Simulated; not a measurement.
# ZrSe4Ag2Cs2, r2SCAN: a self-consistent calculation at fixed positions

Program: an electronic-structure code (development build), plane waves with its own PAW datasets. The cell is a known structure type with other elements put in, at an estimated volume. It was generated, and needn't be a real material.

## Input

Lengths are in Å, energies in eV and positions fractional. Keys for the starting density, mixing and convergence are left out.

```yaml
crystal:
  lattice:
    - [6.345413, 0.0, 0.0]
    - [3.172707, -7.392582, 0.0]
    - [0.0, 0.0, -6.355163]
  atoms:
    - { symbol: Zr, position: [0.0, 0.0, 0.0] }
    - { symbol: Se, position: [0.13618, 0.21242, 0.24098] }
    - { symbol: Se, position: [0.86382, 0.78758, 0.24098] }
    - { symbol: Se, position: [0.3486, 0.78758, 0.75902] }
    - { symbol: Se, position: [0.6514, 0.21242, 0.75902] }
    - { symbol: Ag, position: [0.0, 0.0, 0.5] }
    - { symbol: Ag, position: [0.5, 0.0, 0.0] }
    - { symbol: Cs, position: [0.5, 0.5, 0.2603] }
    - { symbol: Cs, position: [0.0, 0.5, 0.7397] }
kpoints:
  mp_grid: { grid: [3, 3, 3], shift: [0.0, 0.0, 0.5] }
magnetization:
  spin_polarized: false
scf:
  occupations: { method: fermi_dirac }
  lower_state_search: "off"
hamiltonian:
  pseudopotentials: { kind: paw }
  xc: r2scan
basis:
  ecutwfc: 500
```

## Result

- Free energy: -52697.5142 eV per cell, -5855.2794 eV per atom (its zero depends on the PAW datasets)
- Energy extrapolated to zero smearing: -52697.5141 eV per cell
- Valence electrons: 132
- k-points at the start of the run: 8
- Spin: not polarised

Electrons near each atom are the smooth valence density's integral over a sphere (radii in Å: Zr 1.40, Se 1.40, Ag 1.40, Cs 1.40). The spheres may overlap, only waves up to 11 Å⁻¹ are summed, and the values aren't ionic charges.

| Atom | Electrons |
|---|---|
| Zr 1 | 9.88 |
| Se 2 | 15.02 |
| Se 3 | 15.02 |
| Se 4 | 15.02 |
| Se 5 | 15.02 |
| Ag 6 | 18.00 |
| Ag 7 | 18.01 |
| Cs 8 | 6.67 |
| Cs 9 | 6.67 |

Long-wave Fourier components of the smooth valence density, as its integral over the cell times exp(-iG·r), in electrons:

| h k l | d, Å | Re | Im |
|---|---|---|---|
| 0 1 0 | 7.393 | 45.2 | 0.00 |
| 0 0 1 | 6.355 | 12.3 | 0.00 |
| 1 1 0 | 5.831 | 11.6 | 0.00 |
| 1 0 0 | 5.831 | 11.6 | 0.00 |
| 0 1 1 | 4.819 | 9.96 | 0.00 |
| 0 1 -1 | 4.819 | 9.96 | 0.00 |
| 1 0 1 | 4.296 | -22.5 | -22.5 |
| 1 0 -1 | 4.296 | -22.5 | 22.5 |
| 1 1 1 | 4.296 | -22.5 | 22.5 |
| 1 1 -1 | 4.296 | -22.5 | -22.5 |
| 1 2 0 | 3.892 | 6.28 | 0.00 |
| 1 -1 0 | 3.892 | 6.28 | 0.00 |
| 0 2 0 | 3.696 | 0.44 | 0.00 |
| 1 2 1 | 3.319 | -20.6 | 49.3 |

This state isn't known to be the ground state.
